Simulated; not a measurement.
# Ti5Se8Tl, PBE: a self-consistent calculation at fixed positions

Program: an electronic-structure code (development build), plane waves with its own PAW datasets. The cell matches entry 1536709 of the Crystallography Open Database, at 0.989 times its volume per atom.

## Input

Lengths are in Å, energies in eV and positions fractional. Keys for the starting density, mixing and convergence are left out.

```yaml
crystal:
  lattice:
    - [0.0, 3.570748, 0.0]
    - [9.35336, -1.785374, 0.0]
    - [2.215251, 0.0, -8.799801]
  atoms:
    - { symbol: Ti, position: [0.154, 0.308, 0.5061] }
    - { symbol: Ti, position: [0.846, 0.692, 0.4939] }
    - { symbol: Ti, position: [0.7919, 0.5838, 0.849] }
    - { symbol: Ti, position: [0.2081, 0.4162, 0.151] }
    - { symbol: Se, position: [0.6606, 0.3212, 0.9993] }
    - { symbol: Se, position: [0.3394, 0.6788, 0.0007] }
    - { symbol: Se, position: [0.9268, 0.8536, 0.6767] }
    - { symbol: Se, position: [0.0732, 0.1464, 0.3233] }
    - { symbol: Ti, position: [0.5, 0.0, 0.5] }
    - { symbol: Se, position: [0.2584, 0.5168, 0.6618] }
    - { symbol: Se, position: [0.7416, 0.4832, 0.3382] }
    - { symbol: Se, position: [0.586, 0.172, 0.6838] }
    - { symbol: Se, position: [0.414, 0.828, 0.3162] }
    - { symbol: Tl, position: [0.0, 0.0, 0.0] }
kpoints:
  mp_grid: { grid: [5, 2, 2], shift: [0.0, 0.0, 0.0] }
magnetization:
  spin_polarized: false
scf:
  occupations: { method: fermi_dirac }
  lower_state_search: "off"
hamiltonian:
  pseudopotentials: { kind: paw }
  xc: pbe
basis:
  ecutwfc: 420
```

## Result

- Free energy: -67710.7944 eV per cell, -4836.4853 eV per atom (its zero depends on the PAW datasets)
- Energy extrapolated to zero smearing: -67710.6199 eV per cell
- Valence electrons: 201
- k-points at the start of the run: 12
- Spin: not polarised

Electrons near each atom are the smooth valence density's integral over a sphere (radii in Å: Ti 1.40, Se 1.40, Tl 1.40). The spheres may overlap, only waves up to 11 Å⁻¹ are summed, and the values aren't ionic charges.

| Atom | Electrons |
|---|---|
| Ti 1 | 11.00 |
| Ti 2 | 11.00 |
| Ti 3 | 11.00 |
| Ti 4 | 11.00 |
| Se 5 | 15.13 |
| Se 6 | 15.13 |
| Se 7 | 15.20 |
| Se 8 | 15.20 |
| Ti 9 | 11.03 |
| Se 10 | 15.19 |
| Se 11 | 15.19 |
| Se 12 | 15.11 |
| Se 13 | 15.11 |
| Tl 14 | 11.09 |

Long-wave Fourier components of the smooth valence density, as its integral over the cell times exp(-iG·r), in electrons:

| h k l | d, Å | Re | Im |
|---|---|---|---|
| 0 1 0 | 9.070 | -14.9 | 0.00 |
| 0 0 1 | 8.800 | -19.9 | 0.00 |
| 0 1 1 | 7.264 | -21.3 | 0.00 |
| 0 1 -1 | 5.663 | -5.89 | 0.00 |
| 0 2 0 | 4.535 | 1.48 | 0.00 |
| 0 2 1 | 4.504 | 12.8 | 0.00 |
| 0 1 2 | 4.403 | -8.52 | 0.00 |
| 0 0 2 | 4.400 | 11.9 | 0.00 |
| 0 2 -1 | 3.682 | -15.3 | 0.00 |
| 0 2 2 | 3.632 | 2.19 | 0.00 |
| 0 1 -2 | 3.626 | 5.86 | 0.00 |
| 1 0 0 | 3.503 | 0.18 | 0.00 |
| 1 -1 0 | 3.503 | 0.18 | 0.00 |
| 1 0 1 | 3.309 | -16.2 | 0.00 |

This state isn't known to be the ground state.
